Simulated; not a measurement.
# F6ZrPb, a composed functional: a self-consistent calculation at fixed positions

Program: an electronic-structure code (development build), plane waves with its own PAW datasets. The cell is a known structure type with other elements put in, at an estimated volume, with no exact symmetry. It was generated, and needn't be a real material.

## Input

Lengths are in Å, energies in eV and positions fractional. Keys for the starting density, mixing and convergence are left out.

```yaml
crystal:
  lattice:
    - [4.52845636, 0.00256099, 0.08642287]
    - [-0.53599753, 4.58269079, -0.05335291]
    - [-0.45385988, -0.66157943, 4.60389504]
  atoms:
    - { symbol: F, position: [0.287867, 0.281818, 0.893709] }
    - { symbol: F, position: [0.860209, 0.254545, 0.240695] }
    - { symbol: F, position: [0.238594, 0.858843, 0.261325] }
    - { symbol: F, position: [0.716951, 0.710129, 0.1062] }
    - { symbol: F, position: [0.722979, 0.14309, 0.732948] }
    - { symbol: F, position: [0.150069, 0.748915, 0.737364] }
    - { symbol: Zr, position: [0.532542, 0.4888, 0.496088] }
    - { symbol: Pb, position: [0.988519, 0.982284, 0.99595] }
kpoints:
  mp_grid: { grid: [4, 4, 4], shift: [0.0, 0.5, 0.0] }
magnetization:
  spin_polarized: false
scf:
  occupations: { method: fermi_dirac, width: 0.1008 }
  lower_state_search: "off"
hamiltonian:
  pseudopotentials: { kind: paw }
  xc: { exchange: r2scan, correlation: pbe }
basis:
  ecutwfc: 500
```

## Result

- Free energy: -20966.7590 eV per cell, -2620.8449 eV per atom (its zero depends on the PAW datasets)
- Energy extrapolated to zero smearing: -20966.7438 eV per cell
- Valence electrons: 68
- k-points at the start of the run: 32
- Spin: not polarised

Electrons near each atom are the smooth valence density's integral over a sphere (radii in Å: F 0.96, Zr 1.40, Pb 1.40). The spheres may overlap, only waves up to 11 Å⁻¹ are summed, and the values aren't ionic charges.

| Atom | Electrons |
|---|---|
| F 1 | 6.84 |
| F 2 | 6.97 |
| F 3 | 6.92 |
| F 4 | 6.93 |
| F 5 | 6.86 |
| F 6 | 6.95 |
| Zr 7 | 9.70 |
| Pb 8 | 14.36 |

Long-wave Fourier components of the smooth valence density, as its integral over the cell times exp(-iG·r), in electrons:

| h k l | d, Å | Re | Im |
|---|---|---|---|
| 0 0 1 | 4.605 | 10.5 | 0.10 |
| 0 1 0 | 4.530 | 6.73 | 0.43 |
| 1 0 0 | 4.478 | 6.32 | 2.06 |
| 0 1 -1 | 3.506 | 8.11 | 0.10 |
| 1 -1 0 | 3.412 | 7.87 | -3.71 |
| 1 0 -1 | 3.377 | 8.16 | 1.04 |
| 1 0 1 | 3.066 | 15.8 | -1.60 |
| 0 1 1 | 3.010 | 14.7 | 1.12 |
| 1 1 0 | 2.998 | 19.6 | 1.09 |
| 1 -1 1 | 2.796 | 10.9 | 0.55 |
| 1 1 -1 | 2.726 | 9.53 | 1.77 |
| 1 -1 -1 | 2.690 | 10.4 | 2.10 |
| 1 1 1 | 2.342 | -20.3 | 0.42 |
| 0 0 2 | 2.303 | -6.48 | -1.13 |

This state isn't known to be the ground state.
